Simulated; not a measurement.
# NGeCa3, PBE: a self-consistent calculation at fixed positions

Program: an electronic-structure code (development build), plane waves with its own PAW datasets. The cell is strained, with displaced atoms. It was generated, and needn't be a real material.

## Input

Lengths are in Å, energies in eV and positions fractional. Keys for the starting density, mixing and convergence are left out.

```yaml
crystal:
  lattice:
    - [4.676315, 0.010825, -2.3e-05]
    - [0.010825, 4.714492, -0.01143]
    - [-2.3e-05, -0.01143, 4.699234]
  atoms:
    - { symbol: "N", position: [0.501885, 0.490118, 0.496224] }
    - { symbol: Ge, position: [0.013886, 0.958611, 0.947747] }
    - { symbol: Ca, position: [0.987889, 0.537589, 0.518854] }
    - { symbol: Ca, position: [0.431727, 0.025899, 0.522473] }
    - { symbol: Ca, position: [0.472154, 0.512529, 0.019932] }
kpoints:
  mp_grid: { grid: [4, 4, 4], shift: [0.5, 0.5, 0.5] }
magnetization:
  spin_polarized: false
scf:
  occupations: { method: gaussian, width: 0.0101 }
  lower_state_search: "off"
hamiltonian:
  pseudopotentials: { kind: paw }
  xc: pbe
basis:
  ecutwfc: 420
```

## Result

- Free energy: -10132.3601 eV per cell, -2026.4720 eV per atom (its zero depends on the PAW datasets)
- Energy extrapolated to zero smearing: -10132.3601 eV per cell
- Valence electrons: 49
- k-points at the start of the run: 32
- Spin: not polarised

Electrons near each atom are the smooth valence density's integral over a sphere (radii in Å: N 1.02, Ge 1.40, Ca 1.40). The spheres may overlap, only waves up to 11 Å⁻¹ are summed, and the values aren't ionic charges.

| Atom | Electrons |
|---|---|
| N 1 | 4.83 |
| Ge 2 | 12.89 |
| Ca 3 | 8.67 |
| Ca 4 | 8.68 |
| Ca 5 | 8.66 |

Long-wave Fourier components of the smooth valence density, as its integral over the cell times exp(-iG·r), in electrons:

| h k l | d, Å | Re | Im |
|---|---|---|---|
| 0 1 0 | 4.714 | -0.44 | 3.93 |
| 0 0 1 | 4.699 | -0.76 | 4.77 |
| 1 0 0 | 4.676 | 0.57 | -4.86 |
| 0 1 -1 | 3.336 | 8.01 | -1.42 |
| 1 1 0 | 3.328 | 8.17 | 1.92 |
| 0 1 1 | 3.320 | 6.33 | 7.01 |
| 1 0 1 | 3.315 | 7.52 | 4.18 |
| 1 0 -1 | 3.315 | 6.60 | -4.02 |
| 1 -1 0 | 3.312 | 8.57 | -7.55 |
| 1 1 -1 | 2.720 | 20.7 | 1.45 |
| 1 -1 1 | 2.712 | 20.7 | 3.88 |
| 1 1 1 | 2.711 | 19.9 | 3.19 |
| 1 -1 -1 | 2.703 | 17.1 | 2.10 |
| 0 2 0 | 2.357 | 22.4 | 0.29 |

This state isn't known to be the ground state.
